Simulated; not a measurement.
# Tl4Se4, r2SCAN: a self-consistent calculation at fixed positions

Program: an electronic-structure code (development build), plane waves with its own PAW datasets. The cell is a known structure type with other elements put in, then strained and with its atoms displaced. It was generated, and needn't be a real material.

## Input

Lengths are in Å, energies in eV and positions fractional. Keys for the starting density, mixing and convergence are left out.

```yaml
crystal:
  lattice:
    - [-4.210086, 4.117624, 3.553392]
    - [4.071885, -4.160765, 3.444548]
    - [4.116172, 4.066852, -3.602788]
  atoms:
    - { symbol: Tl, position: [0.746169, 0.170154, 0.454806] }
    - { symbol: Tl, position: [0.256514, 0.724663, 0.52824] }
    - { symbol: Tl, position: [0.190682, 0.188861, 0.997] }
    - { symbol: Tl, position: [0.739093, 0.756739, 0.967958] }
    - { symbol: Se, position: [0.636639, 0.154058, 0.830117] }
    - { symbol: Se, position: [0.189141, 0.360174, 0.537593] }
    - { symbol: Se, position: [0.31672, 0.808872, 0.136] }
    - { symbol: Se, position: [0.815472, 0.667795, 0.537091] }
kpoints:
  mp_grid: { grid: [4, 4, 3], shift: [0.0, 0.5, 0.5] }
magnetization:
  spin_polarized: false
scf:
  occupations: { method: fermi_dirac, width: 0.0146 }
  lower_state_search: "off"
hamiltonian:
  pseudopotentials: { kind: paw }
  xc: r2scan
basis:
  ecutwfc: 500
```

## Result

- Free energy: -67747.9858 eV per cell, -8468.4982 eV per atom (its zero depends on the PAW datasets)
- Energy extrapolated to zero smearing: -67747.9858 eV per cell
- Valence electrons: 116
- k-points at the start of the run: 24
- Spin: not polarised

Electrons near each atom are the smooth valence density's integral over a sphere (radii in Å: Tl 1.40, Se 1.40). The spheres may overlap, only waves up to 11 Å⁻¹ are summed, and the values aren't ionic charges.

| Atom | Electrons |
|---|---|
| Tl 1 | 11.36 |
| Tl 2 | 11.47 |
| Tl 3 | 11.18 |
| Tl 4 | 11.19 |
| Se 5 | 15.04 |
| Se 6 | 15.25 |
| Se 7 | 14.99 |
| Se 8 | 14.93 |

Long-wave Fourier components of the smooth valence density, as the integral over the cell of the density times exp(-iG·r), in electrons:

| h k l | d, Å | Re | Im |
|---|---|---|---|
| 1 -1 0 | 5.854 | -11.7 | 8.23 |
| 0 0 1 | 5.719 | -11.0 | 9.53 |
| 1 0 -1 | 5.422 | 1.10 | -1.26 |
| 0 1 -1 | 5.350 | 10.3 | 2.82 |
| 1 0 0 | 5.283 | -1.68 | -1.58 |
| 0 1 0 | 5.216 | 4.72 | 4.84 |
| 1 -1 1 | 4.091 | 8.01 | -1.68 |
| 1 -1 -1 | 4.091 | 3.81 | -10.1 |
| 1 1 -1 | 3.497 | 17.8 | -1.37 |
| 2 -1 -1 | 3.307 | -21.7 | -8.69 |
| 2 -1 0 | 3.275 | 36.2 | 4.69 |
| 1 0 -2 | 3.273 | 41.6 | 1.75 |
| 1 -2 1 | 3.258 | 41.2 | -2.17 |
| 0 1 -2 | 3.257 | -33.0 | -3.90 |

This state isn't known to be the ground state.
